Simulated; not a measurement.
# Er2Ga6PrAl3, PBE: a self-consistent calculation at fixed positions

Program: an electronic-structure code (development build), plane waves with its own PAW datasets. The cell is a stack of two films. It was generated, and needn't be a real material.

## Input

Lengths are in Å, energies in eV and positions fractional. Keys for the starting density, mixing and convergence are left out.

```yaml
crystal:
  lattice:
    - [4.14815, 0.002876, -0.003333]
    - [0.002876, 4.188566, -0.007231]
    - [-0.010447, -0.022668, 13.07196]
  atoms:
    - { symbol: Er, position: [0.839095, 0.365707, 0.257085] }
    - { symbol: Er, position: [0.919618, 0.293037, 0.568047] }
    - { symbol: Ga, position: [0.355013, 0.860818, 0.245816] }
    - { symbol: Ga, position: [0.381283, 0.886319, 0.570496] }
    - { symbol: Ga, position: [0.944052, 0.812754, 0.101237] }
    - { symbol: Ga, position: [0.903991, 0.854094, 0.409887] }
    - { symbol: Ga, position: [0.381513, 0.432537, 0.068821] }
    - { symbol: Ga, position: [0.376814, 0.369976, 0.404255] }
    - { symbol: Pr, position: [0.71218, 0.621746, 0.773354] }
    - { symbol: Al, position: [0.773431, 0.094432, 0.923052] }
    - { symbol: Al, position: [0.193197, 0.670361, 0.923896] }
    - { symbol: Al, position: [0.207876, 0.118591, 0.765522] }
kpoints:
  mp_grid: { grid: [4, 4, 2], shift: [0.0, 0.0, 0.5] }
magnetization:
  spin_polarized: false
scf:
  occupations: { method: fermi_dirac }
  lower_state_search: "off"
hamiltonian:
  pseudopotentials: { kind: paw }
  xc: pbe
basis:
  ecutwfc: 420
```

## Result

- Free energy: -55418.3958 eV per cell, -4618.1996 eV per atom (its zero depends on the PAW datasets)
- Energy extrapolated to zero smearing: -55417.7146 eV per cell
- Valence electrons: 144
- k-points at the start of the run: 16
- Spin: not polarised

Electrons near each atom are the smooth valence density's integral over a sphere (radii in Å: Er 1.40, Ga 1.40, Pr 1.40, Al 1.40). The spheres may overlap, only waves up to 11 Å⁻¹ are summed, and the values aren't ionic charges.

| Atom | Electrons |
|---|---|
| Er 1 | 20.22 |
| Er 2 | 20.23 |
| Ga 3 | 12.09 |
| Ga 4 | 12.09 |
| Ga 5 | 12.17 |
| Ga 6 | 12.07 |
| Ga 7 | 12.12 |
| Ga 8 | 12.07 |
| Pr 9 | 10.70 |
| Al 10 | 2.17 |
| Al 11 | 2.43 |
| Al 12 | 2.21 |

Long-wave Fourier components of the smooth valence density, as its integral over the cell times exp(-iG·r), in electrons:

| h k l | d, Å | Re | Im |
|---|---|---|---|
| 0 0 1 | 13.072 | -24.0 | -29.1 |
| 0 0 2 | 6.536 | -0.48 | -14.4 |
| 0 0 3 | 4.357 | -6.64 | 7.82 |
| 0 1 0 | 4.189 | -12.2 | -3.37 |
| 1 0 0 | 4.148 | 12.5 | 9.35 |
| 0 1 -1 | 3.993 | -6.03 | 9.91 |
| 0 1 1 | 3.985 | -9.13 | 17.7 |
| 1 0 -1 | 3.956 | -4.78 | 0.51 |
| 1 0 1 | 3.952 | -9.38 | -7.27 |
| 0 1 -2 | 3.532 | 7.31 | -2.06 |
| 0 1 2 | 3.521 | 4.40 | -7.26 |
| 1 0 -2 | 3.505 | 6.02 | -7.39 |
| 1 0 2 | 3.500 | -0.64 | -20.2 |
| 0 0 4 | 3.268 | 3.45 | -29.9 |

This state isn't known to be the ground state.
